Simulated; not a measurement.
# Lu2Sr2Cu2S6, a composed functional +U: a self-consistent calculation at fixed positions

Program: an electronic-structure code (development build), plane waves with its own PAW datasets. The cell matches entry 2021612 of the Crystallography Open Database, at 0.973 times its volume per atom.

## Input

Lengths are in Å, energies in eV and positions fractional. Keys for the starting density, mixing and convergence are left out.

```yaml
crystal:
  lattice:
    - [3.875567, 0.0, 0.0]
    - [1.937784, -6.41647, 0.0]
    - [0.0, 0.0, -9.929714]
  atoms:
    - { symbol: Lu, position: [0.0, 0.0, 0.0] }
    - { symbol: Lu, position: [0.0, 0.0, 0.5] }
    - { symbol: Sr, position: [0.74784, 0.50432, 0.75] }
    - { symbol: Sr, position: [0.25216, 0.49568, 0.25] }
    - { symbol: Cu, position: [0.47066, 0.05868, 0.75] }
    - { symbol: Cu, position: [0.52934, 0.94132, 0.25] }
    - { symbol: S, position: [0.36458, 0.27084, 0.9363] }
    - { symbol: S, position: [0.63542, 0.72916, 0.4363] }
    - { symbol: S, position: [0.63542, 0.72916, 0.0637] }
    - { symbol: S, position: [0.36458, 0.27084, 0.5637] }
    - { symbol: S, position: [0.0758, 0.8484, 0.75] }
    - { symbol: S, position: [0.9242, 0.1516, 0.25] }
kpoints:
  mp_grid: { grid: [5, 3, 2], shift: [0.5, 0.5, 0.0] }
magnetization:
  spin_polarized: false
scf:
  occupations: { method: cold, width: 0.0428 }
  lower_state_search: "off"
hamiltonian:
  pseudopotentials: { kind: paw }
  xc:
    exchange: { pbe: { weight: 1.0, kappa: 0.786, mu: 0.2599 } }
    correlation: lyp
  hubbard:
    projectors: all-electron-ortho-atomic
    sites: [{ species: Cu, l: d, u_eff: 3.67 }]
basis:
  ecutwfc: 420
```

## Result

- Free energy: -55449.2265 eV per cell, -4620.7689 eV per atom (its zero depends on the PAW datasets)
- Energy extrapolated to zero smearing: -55449.2265 eV per cell
- Valence electrons: 144
- k-points at the start of the run: 16
- Spin: not polarised

Electrons near each atom are the smooth valence density's integral over a sphere (radii in Å: Lu 1.40, Sr 1.40, Cu 1.40, S 1.32). The spheres may overlap, only waves up to 11 Å⁻¹ are summed, and the values aren't ionic charges.

| Atom | Electrons |
|---|---|
| Lu 1 | 22.96 |
| Lu 2 | 22.96 |
| Sr 3 | 8.02 |
| Sr 4 | 8.02 |
| Cu 5 | 18.89 |
| Cu 6 | 18.89 |
| S 7 | 5.49 |
| S 8 | 5.49 |
| S 9 | 5.49 |
| S 10 | 5.49 |
| S 11 | 5.58 |
| S 12 | 5.58 |

Eigenvalues of the Hubbard occupation matrices (for one spin):

- Cu 5 3d: 0.98 0.98 0.98 0.99 0.99
- Cu 6 3d: 0.98 0.98 0.98 0.99 0.99

Long-wave Fourier components of the smooth valence density, as its integral over the cell times exp(-iG·r), in electrons:

| h k l | d, Å | Re | Im |
|---|---|---|---|
| 0 1 0 | 6.417 | 65.3 | 0.00 |
| 0 1 1 | 5.389 | 11.7 | 0.00 |
| 0 1 -1 | 5.389 | -11.7 | 0.00 |
| 0 0 2 | 4.965 | -2.23 | 0.00 |
| 0 1 2 | 3.927 | 15.2 | 0.00 |
| 0 1 -2 | 3.927 | 15.2 | 0.00 |
| 1 0 0 | 3.710 | 3.71 | 0.00 |
| 1 1 0 | 3.710 | 3.71 | 0.00 |
| 1 0 1 | 3.475 | 1.97 | 0.00 |
| 1 0 -1 | 3.475 | -1.97 | 0.00 |
| 1 1 1 | 3.475 | -1.97 | 0.00 |
| 1 1 -1 | 3.475 | 1.97 | 0.00 |
| 0 2 0 | 3.208 | 54.2 | 0.00 |
| 0 2 1 | 3.053 | 13.9 | 0.00 |

This state isn't known to be the ground state.
